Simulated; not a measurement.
# KYb2As7, PBE: a self-consistent calculation at fixed positions

Program: an electronic-structure code (development build), plane waves with its own PAW datasets. The cell is a known structure type with other elements put in, at an estimated volume. It was generated, and needn't be a real material.

## Input

Lengths are in Å, energies in eV and positions fractional. Keys for the starting density, mixing and convergence are left out.

```yaml
crystal:
  lattice:
    - [7.43546186, 0.0, 0.0]
    - [0.0, 4.80320791, 0.0]
    - [-3.20615611, 0.0, 6.5911017]
  atoms:
    - { symbol: K, position: [0.5, 0.5, 0.0] }
    - { symbol: Yb, position: [0.1922, 0.0, 0.3088] }
    - { symbol: Yb, position: [0.8078, 0.0, 0.6912] }
    - { symbol: As, position: [0.543, 0.0, 0.329] }
    - { symbol: As, position: [0.457, 0.0, 0.671] }
    - { symbol: As, position: [0.1674, 0.0, 0.9546] }
    - { symbol: As, position: [0.8326, 0.0, 0.0454] }
    - { symbol: As, position: [0.2112, 0.5, 0.2932] }
    - { symbol: As, position: [0.7888, 0.5, 0.7068] }
    - { symbol: As, position: [0.0, 0.8928, 0.5] }
kpoints:
  mp_grid: { grid: [3, 4, 3], shift: [0.0, 0.0, 0.5] }
magnetization:
  spin_polarized: true
scf:
  occupations: { method: fermi_dirac, width: 0.0532 }
hamiltonian:
  pseudopotentials: { kind: paw }
  xc: pbe
basis:
  ecutwfc: 420
```

## Result

- Free energy: -63114.7187 eV per cell, -6311.4719 eV per atom (its zero depends on the PAW datasets)
- Energy extrapolated to zero smearing: -63114.6788 eV per cell
- Valence electrons: 162
- k-points at the start of the run: 15
- Spin: collinear, with every site's spin moment under 0.01 μB

Electrons near each atom are the smooth valence density's integral over a sphere (radii in Å: K 1.40, Yb 1.40, As 1.40). The spheres may overlap, only waves up to 11 Å⁻¹ are summed, and the values aren't ionic charges.

| Atom | Electrons |
|---|---|
| K 1 | 7.86 |
| Yb 2 | 23.02 |
| Yb 3 | 23.02 |
| As 4 | 14.02 |
| As 5 | 14.02 |
| As 6 | 14.02 |
| As 7 | 14.02 |
| As 8 | 14.07 |
| As 9 | 14.07 |
| As 10 | 14.04 |

Long-wave Fourier components of the smooth valence density, as its integral over the cell times exp(-iG·r), in electrons:

| h k l | d, Å | Re | Im |
|---|---|---|---|
| 1 0 0 | 6.686 | 15.4 | 0.00 |
| 0 0 1 | 6.591 | -15.9 | 0.00 |
| 1 0 -1 | 6.258 | 46.9 | 0.00 |
| 0 1 0 | 4.803 | 68.7 | 7.80 |
| 1 0 1 | 3.915 | -45.9 | 0.00 |
| 1 1 0 | 3.901 | 12.1 | 7.21 |
| 1 -1 0 | 3.901 | 12.1 | -7.21 |
| 0 1 1 | 3.882 | -11.3 | -7.20 |
| 0 1 -1 | 3.882 | -11.3 | -7.20 |
| 1 1 -1 | 3.810 | 15.2 | -7.10 |
| 1 -1 -1 | 3.810 | 15.2 | 7.10 |
| 2 0 -1 | 3.707 | 27.4 | 0.00 |
| 1 0 -2 | 3.658 | -27.5 | 0.00 |
| 2 0 0 | 3.343 | -21.4 | 0.00 |

This state isn't known to be the ground state.
